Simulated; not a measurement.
# Se2W, PBE: a self-consistent calculation at fixed positions

Program: an electronic-structure code (development build), plane waves with its own PAW datasets. The cell is a crystal's, with a point defect. It was generated, and needn't be a real material.

## Input

Lengths are in Å, energies in eV and positions fractional. Keys for the starting density, mixing and convergence are left out.

```yaml
crystal:
  lattice:
    - [3.332399, -0.003819, 0.027168]
    - [-1.669507, 2.866864, -0.0012]
    - [-1.613955, 0.984973, 6.551227]
  atoms:
    - { symbol: Se, position: [0.730037, 0.209533, 0.283523] }
    - { symbol: W, position: [0.300792, 0.700179, 0.970288] }
    - { symbol: Se, position: [0.58867, 0.441586, 0.755431] }
kpoints:
  mp_grid: { grid: [6, 6, 3], shift: [0.0, 0.5, 0.5] }
magnetization:
  spin_polarized: false
scf:
  occupations: { method: fermi_dirac, width: 0.0125 }
  lower_state_search: "off"
hamiltonian:
  pseudopotentials: { kind: paw }
  xc: pbe
basis:
  ecutwfc: 420
```

## Result

- Free energy: -21323.2643 eV per cell, -7107.7548 eV per atom (its zero depends on the PAW datasets)
- Energy extrapolated to zero smearing: -21323.2641 eV per cell
- Valence electrons: 46
- k-points at the start of the run: 54
- Spin: not polarised

Electrons near each atom are the smooth valence density's integral over a sphere (radii in Å: Se 1.40, W 1.40). The spheres may overlap, only waves up to 11 Å⁻¹ are summed, and the values aren't ionic charges.

| Atom | Electrons |
|---|---|
| Se 1 | 14.87 |
| W 2 | 12.55 |
| Se 3 | 15.56 |

Long-wave Fourier components of the smooth valence density, as its integral over the cell times exp(-iG·r), in electrons:

| h k l | d, Å | Re | Im |
|---|---|---|---|
| 0 0 1 | 6.560 | 9.25 | 2.53 |
| 0 0 2 | 3.280 | -14.5 | 8.42 |
| 1 0 0 | 2.855 | -12.4 | 9.41 |
| 1 -1 -1 | 2.849 | -12.0 | -12.0 |
| 0 1 0 | 2.832 | -9.25 | -7.35 |
| 1 -1 0 | 2.774 | -9.34 | -3.05 |
| 0 1 1 | 2.757 | -10.0 | -4.41 |
| 1 0 -1 | 2.748 | -7.70 | -0.18 |
| 1 0 1 | 2.504 | 3.47 | -14.4 |
| 1 -1 -2 | 2.477 | -0.16 | 14.7 |
| 0 1 -1 | 2.466 | 4.11 | 18.5 |
| 1 -1 1 | 2.337 | 5.70 | 15.8 |
| 0 1 2 | 2.326 | 6.83 | 15.4 |
| 1 0 -2 | 2.303 | 9.25 | -15.6 |

This state isn't known to be the ground state.
